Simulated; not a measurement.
# H4Ba2Ga4, PBE: a self-consistent calculation at fixed positions

Program: an electronic-structure code (development build), plane waves with its own PAW datasets. The cell is disordered. It was generated, and needn't be a real material.

## Input

Lengths are in Å, energies in eV and positions fractional. Keys for the starting density, mixing and convergence are left out.

```yaml
crystal:
  lattice:
    - [6.285501, -0.566056, -0.695932]
    - [-0.679462, 4.939876, 0.113556]
    - [0.552223, 0.102299, 6.020486]
  atoms:
    - { symbol: H, position: [0.924756, 0.037723, 0.958842] }
    - { symbol: H, position: [0.638248, 0.118146, 0.900739] }
    - { symbol: H, position: [0.926346, 0.627126, 0.397672] }
    - { symbol: H, position: [0.102023, 0.920672, 0.260356] }
    - { symbol: Ba, position: [0.675059, 0.63184, 0.740199] }
    - { symbol: Ba, position: [0.107526, 0.255223, 0.58973] }
    - { symbol: Ga, position: [0.440539, 0.96232, 0.347037] }
    - { symbol: Ga, position: [0.993819, 0.416674, 0.089165] }
    - { symbol: Ga, position: [0.427649, 0.473984, 0.193615] }
    - { symbol: Ga, position: [0.276968, 0.8502, 0.948528] }
kpoints:
  mp_grid: { grid: [3, 4, 3], shift: [0.0, 0.0, 0.5] }
magnetization:
  spin_polarized: false
scf:
  occupations: { method: fermi_dirac }
  lower_state_search: "off"
hamiltonian:
  pseudopotentials: { kind: paw }
  xc: pbe
basis:
  ecutwfc: 420
```

## Result

- Free energy: -27092.6156 eV per cell, -2709.2616 eV per atom (its zero depends on the PAW datasets)
- Energy extrapolated to zero smearing: -27092.5478 eV per cell
- Valence electrons: 76
- k-points at the start of the run: 19
- Spin: not polarised

Electrons near each atom are the smooth valence density's integral over a sphere (radii in Å: H 0.66, Ba 1.40, Ga 1.40). The spheres may overlap, only waves up to 11 Å⁻¹ are summed, and the values aren't ionic charges.

| Atom | Electrons |
|---|---|
| H 1 | 0.58 |
| H 2 | 0.56 |
| H 3 | 0.58 |
| H 4 | 0.55 |
| Ba 5 | 7.44 |
| Ba 6 | 7.45 |
| Ga 7 | 11.93 |
| Ga 8 | 11.89 |
| Ga 9 | 11.98 |
| Ga 10 | 11.93 |

Long-wave Fourier components of the smooth valence density, as its integral over the cell times exp(-iG·r), in electrons:

| h k l | d, Å | Re | Im |
|---|---|---|---|
| 1 0 0 | 6.185 | -7.52 | -17.6 |
| 0 0 1 | 6.044 | 12.5 | -12.5 |
| 0 1 0 | 4.858 | -6.01 | 2.86 |
| 1 0 -1 | 4.354 | 13.7 | -15.1 |
| 1 -1 0 | 4.322 | -10.7 | 3.86 |
| 1 0 1 | 4.292 | -2.13 | 3.77 |
| 0 1 1 | 3.830 | -13.7 | 9.08 |
| 0 1 -1 | 3.744 | -4.03 | -0.65 |
| 1 -1 -1 | 3.568 | -12.6 | -6.25 |
| 1 -1 1 | 3.466 | -5.75 | 5.81 |
| 1 1 0 | 3.460 | -5.08 | -18.3 |
| 2 0 0 | 3.092 | 12.6 | 10.6 |
| 0 0 2 | 3.022 | -0.37 | -1.55 |
| 1 1 1 | 3.014 | 14.0 | 0.45 |

This state isn't known to be the ground state.
